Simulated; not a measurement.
# S4Cs2Au2, r2SCAN: a self-consistent calculation at fixed positions

Program: an electronic-structure code (development build), plane waves with its own PAW datasets. The cell is a known structure type with other elements put in, then strained and with its atoms displaced. It was generated, and needn't be a real material.

## Input

Lengths are in Å, energies in eV and positions fractional. Keys for the starting density, mixing and convergence are left out.

```yaml
crystal:
  lattice:
    - [0.002634, 0.007792, 5.559998]
    - [7.437803, -0.019531, 0.003465]
    - [3.701258, 6.122766, -2.769698]
  atoms:
    - { symbol: S, position: [0.926589, 0.263141, 0.949804] }
    - { symbol: S, position: [0.919238, 0.723377, 0.96811] }
    - { symbol: Cs, position: [0.289509, 0.659632, 0.669258] }
    - { symbol: Cs, position: [0.661387, 0.328732, 0.388371] }
    - { symbol: Au, position: [0.251255, 0.016072, 0.009038] }
    - { symbol: Au, position: [0.727446, 0.064039, 0.979516] }
    - { symbol: S, position: [0.62793, 0.888501, 0.246428] }
    - { symbol: S, position: [0.34764, 0.137766, 0.703585] }
kpoints:
  mp_grid: { grid: [4, 3, 3], shift: [0.5, 0.5, 0.5] }
magnetization:
  spin_polarized: false
scf:
  occupations: { method: fermi_dirac }
  lower_state_search: "off"
hamiltonian:
  pseudopotentials: { kind: paw }
  xc: r2scan
basis:
  ecutwfc: 500
```

## Result

- Free energy: -41319.3497 eV per cell, -5164.9187 eV per atom (its zero depends on the PAW datasets)
- Energy extrapolated to zero smearing: -41319.2474 eV per cell
- Valence electrons: 80
- k-points at the start of the run: 18
- Spin: not polarised

Electrons near each atom are the smooth valence density's integral over a sphere (radii in Å: S 1.32, Cs 1.40, Au 1.40). The spheres may overlap, only waves up to 11 Å⁻¹ are summed, and the values aren't ionic charges.

| Atom | Electrons |
|---|---|
| S 1 | 6.56 |
| S 2 | 5.06 |
| Cs 3 | 6.67 |
| Cs 4 | 6.68 |
| Au 5 | 18.35 |
| Au 6 | 19.00 |
| S 7 | 6.02 |
| S 8 | 5.54 |

Long-wave Fourier components of the smooth valence density, as its integral over the cell times exp(-iG·r), in electrons:

| h k l | d, Å | Re | Im |
|---|---|---|---|
| 0 1 0 | 6.376 | 31.2 | -8.98 |
| 0 1 1 | 6.346 | 33.5 | -6.04 |
| 0 0 1 | 6.136 | 33.2 | 5.09 |
| 1 0 0 | 5.070 | -4.47 | 2.87 |
| 1 0 -1 | 5.059 | -1.73 | 0.75 |
| 1 1 0 | 4.455 | 2.82 | 1.03 |
| 1 -1 -1 | 4.451 | -2.54 | 1.57 |
| 0 2 1 | 3.719 | 32.2 | -15.4 |
| 1 -1 0 | 3.612 | -10.5 | -2.82 |
| 1 1 -1 | 3.607 | -0.71 | -3.08 |
| 1 1 1 | 3.604 | -5.26 | -0.33 |
| 1 -1 -2 | 3.594 | -4.60 | -3.11 |
| 0 1 -1 | 3.592 | 26.0 | -4.05 |
| 0 1 2 | 3.576 | 27.4 | -8.67 |

This state isn't known to be the ground state.
